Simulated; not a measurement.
# Cd2Cu2F8, r2SCAN: a self-consistent calculation at fixed positions

Program: an electronic-structure code (development build), plane waves with its own PAW datasets. The cell is a slab in vacuum. It was generated, and needn't be a real material.

## Input

Lengths are in Å, energies in eV and positions fractional. Keys for the starting density, mixing and convergence are left out.

```yaml
crystal:
  lattice:
    - [6.481037, 0.0, 0.0]
    - [1.840363, -6.203176, 0.0]
    - [0.0, 0.0, 19.57047964]
  atoms:
    - { symbol: Cd, position: [0.602097, 0.90412, 0.46804116] }
    - { symbol: Cd, position: [0.079282, 0.407414, 0.46222348] }
    - { symbol: Cu, position: [0.090767, 0.902953, 0.56237289] }
    - { symbol: Cu, position: [0.603609, 0.411941, 0.56272226] }
    - { symbol: F, position: [0.453538, 0.298173, 0.43432763] }
    - { symbol: F, position: [0.649605, 0.076421, 0.56521271] }
    - { symbol: F, position: [0.973604, 0.763844, 0.49523827] }
    - { symbol: F, position: [0.306089, 0.46758, 0.56567237] }
    - { symbol: F, position: [0.527908, 0.72368, 0.56538135] }
    - { symbol: F, position: [0.221509, 0.030037, 0.49156023] }
    - { symbol: F, position: [0.903709, 0.350593, 0.56284465] }
    - { symbol: F, position: [0.720814, 0.532151, 0.43887661] }
kpoints:
  mp_grid: { grid: [3, 3, 1], shift: [0.5, 0.5, 0.0] }
magnetization:
  spin_polarized: false
scf:
  occupations: { method: fermi_dirac }
  lower_state_search: "off"
hamiltonian:
  pseudopotentials: { kind: paw }
  xc: r2scan
efield:
  axis: 3
  dipole_correction: true
basis:
  ecutwfc: 500
```

## Result

- Free energy: -36273.1792 eV per cell, -3022.7649 eV per atom (its zero depends on the PAW datasets)
- Energy extrapolated to zero smearing: -36273.0648 eV per cell
- Valence electrons: 134
- k-points at the start of the run: 5
- Spin: not polarised

Electrons near each atom are the smooth valence density's integral over a sphere (radii in Å: Cd 1.40, Cu 1.40, F 0.96). The spheres may overlap, only waves up to 11 Å⁻¹ are summed, and the values aren't ionic charges.

| Atom | Electrons |
|---|---|
| Cd 1 | 18.35 |
| Cd 2 | 18.36 |
| Cu 3 | 18.26 |
| Cu 4 | 18.73 |
| F 5 | 6.62 |
| F 6 | 6.65 |
| F 7 | 6.73 |
| F 8 | 6.67 |
| F 9 | 6.66 |
| F 10 | 6.70 |
| F 11 | 6.69 |
| F 12 | 6.65 |

Long-wave Fourier components of the smooth valence density, as its integral over the cell times exp(-iG·r), in electrons:

| h k l | d, Å | Re | Im |
|---|---|---|---|
| 0 0 1 | 19.570 | -126 | 10.9 |
| 0 0 2 | 9.785 | 103 | -18.9 |
| 0 0 3 | 6.524 | -69.4 | 21.7 |
| 1 0 0 | 6.213 | -5.26 | 6.60 |
| 0 1 0 | 6.203 | -8.01 | -1.90 |
| 1 0 1 | 5.922 | 3.59 | -6.58 |
| 1 0 -1 | 5.922 | 4.61 | -5.11 |
| 0 1 1 | 5.913 | 5.32 | 2.21 |
| 0 1 -1 | 5.913 | 7.98 | 0.11 |
| 1 0 2 | 5.245 | -0.03 | 5.08 |
| 1 0 -2 | 5.245 | -1.83 | 2.38 |
| 0 1 2 | 5.239 | -0.55 | -1.03 |
| 0 1 -2 | 5.239 | -5.21 | 2.75 |
| 1 1 0 | 5.189 | -1.08 | -1.85 |

This state isn't known to be the ground state.
